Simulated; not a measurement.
# Cs2Co2Cl6, PBE: a self-consistent calculation at fixed positions

Program: an electronic-structure code (development build), plane waves with its own PAW datasets. The cell is strained, with displaced atoms. It was generated, and needn't be a real material.

## Input

Lengths are in Å, energies in eV and positions fractional. Keys for the starting density, mixing and convergence are left out.

```yaml
crystal:
  lattice:
    - [7.366749, 0.025028, 0.050235]
    - [-3.6617, 5.93787, -0.066108]
    - [0.042071, -0.03964, 5.934495]
  atoms:
    - { symbol: Cs, position: [0.323729, 0.689824, 0.765142] }
    - { symbol: Cs, position: [0.673227, 0.318647, 0.240827] }
    - { symbol: Co, position: [0.025945, 0.037308, 0.978853] }
    - { symbol: Co, position: [0.955396, 0.953523, 0.49632] }
    - { symbol: Cl, position: [0.161095, 0.880085, 0.248606] }
    - { symbol: Cl, position: [0.295541, 0.129464, 0.757506] }
    - { symbol: Cl, position: [0.1626, 0.263988, 0.261273] }
    - { symbol: Cl, position: [0.816821, 0.160645, 0.747566] }
    - { symbol: Cl, position: [0.689635, 0.823074, 0.24958] }
    - { symbol: Cl, position: [0.831509, 0.672523, 0.780047] }
kpoints:
  mp_grid: { grid: [3, 3, 3], shift: [0.0, 0.0, 0.0] }
magnetization:
  spin_polarized: false
scf:
  occupations: { method: fermi_dirac }
  lower_state_search: "off"
hamiltonian:
  pseudopotentials: { kind: paw }
  xc: pbe
basis:
  ecutwfc: 420
```

## Result

- Free energy: -28080.1514 eV per cell, -2808.0151 eV per atom (its zero depends on the PAW datasets)
- Energy extrapolated to zero smearing: -28079.9703 eV per cell
- Valence electrons: 94
- k-points at the start of the run: 14
- Spin: not polarised

Electrons near each atom are the smooth valence density's integral over a sphere (radii in Å: Cs 1.40, Co 1.39, Cl 1.28). The spheres may overlap, only waves up to 11 Å⁻¹ are summed, and the values aren't ionic charges.

| Atom | Electrons |
|---|---|
| Cs 1 | 6.69 |
| Cs 2 | 6.70 |
| Co 3 | 16.69 |
| Co 4 | 16.52 |
| Cl 5 | 6.26 |
| Cl 6 | 6.28 |
| Cl 7 | 6.32 |
| Cl 8 | 6.19 |
| Cl 9 | 6.25 |
| Cl 10 | 6.22 |

Long-wave Fourier components of the smooth valence density, as its integral over the cell times exp(-iG·r), in electrons:

| h k l | d, Å | Re | Im |
|---|---|---|---|
| 1 0 0 | 6.283 | 32.1 | 2.12 |
| 1 -1 0 | 6.243 | 33.2 | -2.49 |
| 0 1 0 | 5.950 | 35.6 | 0.38 |
| 0 0 1 | 5.934 | 1.81 | 1.62 |
| 1 -1 1 | 4.342 | -2.09 | -2.75 |
| 1 0 1 | 4.324 | 1.57 | -4.39 |
| 1 0 -1 | 4.304 | -1.36 | -6.99 |
| 1 -1 -1 | 4.261 | 1.50 | 2.68 |
| 0 1 -1 | 4.230 | 1.66 | -6.31 |
| 0 1 1 | 4.173 | -2.48 | -5.97 |
| 2 -1 0 | 3.683 | 26.3 | -0.52 |
| 1 1 0 | 3.503 | 23.6 | -1.92 |
| 1 -2 0 | 3.482 | 26.4 | -1.38 |
| 2 -1 1 | 3.149 | -0.17 | -3.22 |

This state isn't known to be the ground state.
